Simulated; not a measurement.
# Be4Sr2Hg4, a composed functional: a self-consistent calculation at fixed positions

Program: an electronic-structure code (development build), plane waves with its own PAW datasets. The cell is a known structure type with other elements put in, at an estimated volume. It was generated, and needn't be a real material.

## Input

Lengths are in Å, energies in eV and positions fractional. Keys for the starting density, mixing and convergence are left out.

```yaml
crystal:
  lattice:
    - [-3.292641, 3.292641, 4.423084]
    - [3.292641, -3.292641, 4.423084]
    - [3.292641, 3.292641, -4.423084]
  atoms:
    - { symbol: Be, position: [0.872, 0.372, 0.244] }
    - { symbol: Be, position: [0.372, 0.128, 0.5] }
    - { symbol: Be, position: [0.128, 0.628, 0.756] }
    - { symbol: Be, position: [0.628, 0.872, 0.5] }
    - { symbol: Sr, position: [0.25, 0.25, 0.0] }
    - { symbol: Sr, position: [0.75, 0.75, 0.0] }
    - { symbol: Hg, position: [0.333, 0.833, 0.166] }
    - { symbol: Hg, position: [0.833, 0.667, 0.5] }
    - { symbol: Hg, position: [0.667, 0.167, 0.834] }
    - { symbol: Hg, position: [0.167, 0.333, 0.5] }
kpoints:
  mp_grid: { grid: [2, 2, 2], shift: [0, 0, 0] }
magnetization:
  spin_polarized: false
scf:
  occupations: { method: fermi_dirac }
hamiltonian:
  pseudopotentials: { kind: paw }
  xc:
    exchange: pbe
    correlation: pbe
    exx: [{ coeff: 0.228, omega: 0.521 }, { coeff: 0.124 }]
basis:
  ecutwfc: 420
```

## Result

The hybrid ran on the mesh above. Its free energy and density were then corrected to a 4×4×4 mesh, by adding the change that a PBE run showed between the two meshes.

- Free energy: -62711.8558 eV per cell, -6271.1856 eV per atom (its zero depends on the PAW datasets)
- Valence electrons: 108
- k-points at the start of the run: 4
- Spin: not polarised

Electrons near each atom are the smooth valence density's integral over a sphere (radii in Å: Be 1.31, Sr 1.40, Hg 1.40). The spheres may overlap, only waves up to 11 Å⁻¹ are summed, and the values aren't ionic charges.

| Atom | Electrons |
|---|---|
| Be 1 | 4.12 |
| Be 2 | 4.12 |
| Be 3 | 4.12 |
| Be 4 | 4.12 |
| Sr 5 | 8.05 |
| Sr 6 | 8.05 |
| Hg 7 | 19.27 |
| Hg 8 | 19.27 |
| Hg 9 | 19.27 |
| Hg 10 | 19.27 |

Long-wave Fourier components of the smooth valence density, as its integral over the cell times exp(-iG·r), in electrons:

| h k l | d, Å | Re | Im |
|---|---|---|---|
| 0 0 1 | 4.657 | -4.84 | 0.00 |
| 1 -1 0 | 4.657 | -4.84 | 0.00 |
| 1 1 -1 | 4.423 | 55.2 | 0.00 |
| 1 -1 1 | 3.293 | -16.7 | 0.00 |
| 1 -1 -1 | 3.293 | -16.7 | 0.00 |
| 0 2 -1 | 3.207 | -24.2 | 0.00 |
| 1 1 0 | 3.207 | -24.2 | 0.00 |
| 1 1 -2 | 3.207 | -24.2 | 0.00 |
| 2 0 -1 | 3.207 | -24.2 | 0.00 |
| 0 1 1 | 2.794 | 33.4 | 0.00 |
| 0 1 -2 | 2.794 | -33.4 | 0.00 |
| 1 0 1 | 2.794 | -33.4 | 0.00 |
| 1 0 -2 | 2.794 | 33.4 | 0.00 |
| 1 -2 0 | 2.794 | -33.4 | 0.00 |

This state isn't known to be the ground state.
